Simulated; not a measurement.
# Lu2Pb3Tl, a composed functional: a self-consistent calculation at fixed positions

Program: an electronic-structure code (development build), plane waves with its own PAW datasets. The cell is a crystal's, with a point defect. It was generated, and needn't be a real material.

## Input

Lengths are in Å, energies in eV and positions fractional. Keys for the starting density, mixing and convergence are left out.

```yaml
crystal:
  lattice:
    - [-0.0154, 7.488589, -0.02759]
    - [3.733751, -0.0077, 0.011778]
    - [1.842178, 1.892716, -6.603437]
  atoms:
    - { symbol: Lu, position: [0.008677, 0.989424, 0.010989] }
    - { symbol: Lu, position: [0.490776, 0.0001, 0.001954] }
    - { symbol: Pb, position: [0.178806, 0.334859, 0.33128] }
    - { symbol: Pb, position: [0.677009, 0.371413, 0.313061] }
    - { symbol: Tl, position: [0.330269, 0.663722, 0.648633] }
    - { symbol: Pb, position: [0.834472, 0.614238, 0.687507] }
kpoints:
  mp_grid: { grid: [3, 5, 3], shift: [0.0, 0.5, 0.5] }
magnetization:
  spin_polarized: false
scf:
  occupations: { method: cold, width: 0.0548 }
  lower_state_search: "off"
hamiltonian:
  pseudopotentials: { kind: paw }
  xc: { exchange: b88, correlation: lyp }
basis:
  ecutwfc: 420
```

## Result

- Free energy: -76787.9524 eV per cell, -12797.9921 eV per atom (its zero depends on the PAW datasets)
- Energy extrapolated to zero smearing: -76787.9512 eV per cell
- Valence electrons: 105
- k-points at the start of the run: 23
- Spin: not polarised

Electrons near each atom are the smooth valence density's integral over a sphere (radii in Å: Lu 1.40, Pb 1.40, Tl 1.40). The spheres may overlap, only waves up to 11 Å⁻¹ are summed, and the values aren't ionic charges.

| Atom | Electrons |
|---|---|
| Lu 1 | 22.76 |
| Lu 2 | 22.75 |
| Pb 3 | 12.06 |
| Pb 4 | 12.04 |
| Tl 5 | 11.29 |
| Pb 6 | 12.03 |

Long-wave Fourier components of the smooth valence density, as its integral over the cell times exp(-iG·r), in electrons:

| h k l | d, Å | Re | Im |
|---|---|---|---|
| 1 0 0 | 7.191 | 0.59 | -2.01 |
| 0 0 1 | 6.602 | 23.4 | -3.34 |
| 1 0 1 | 5.725 | -0.96 | 0.75 |
| 1 0 -1 | 4.301 | 1.45 | -0.04 |
| 2 0 1 | 3.609 | 20.9 | -0.06 |
| 0 1 0 | 3.599 | 15.9 | 0.07 |
| 2 0 0 | 3.595 | 17.6 | 0.86 |
| 0 1 1 | 3.587 | 23.5 | -0.52 |
| 1 0 2 | 3.379 | -1.85 | -7.54 |
| 1 -1 0 | 3.324 | -0.62 | -5.62 |
| 1 1 1 | 3.309 | -0.06 | -1.58 |
| 0 0 2 | 3.301 | 17.9 | -3.22 |
| 1 1 0 | 3.122 | -0.47 | -4.67 |
| 1 -1 -1 | 3.119 | -0.41 | -0.38 |

This state isn't known to be the ground state.
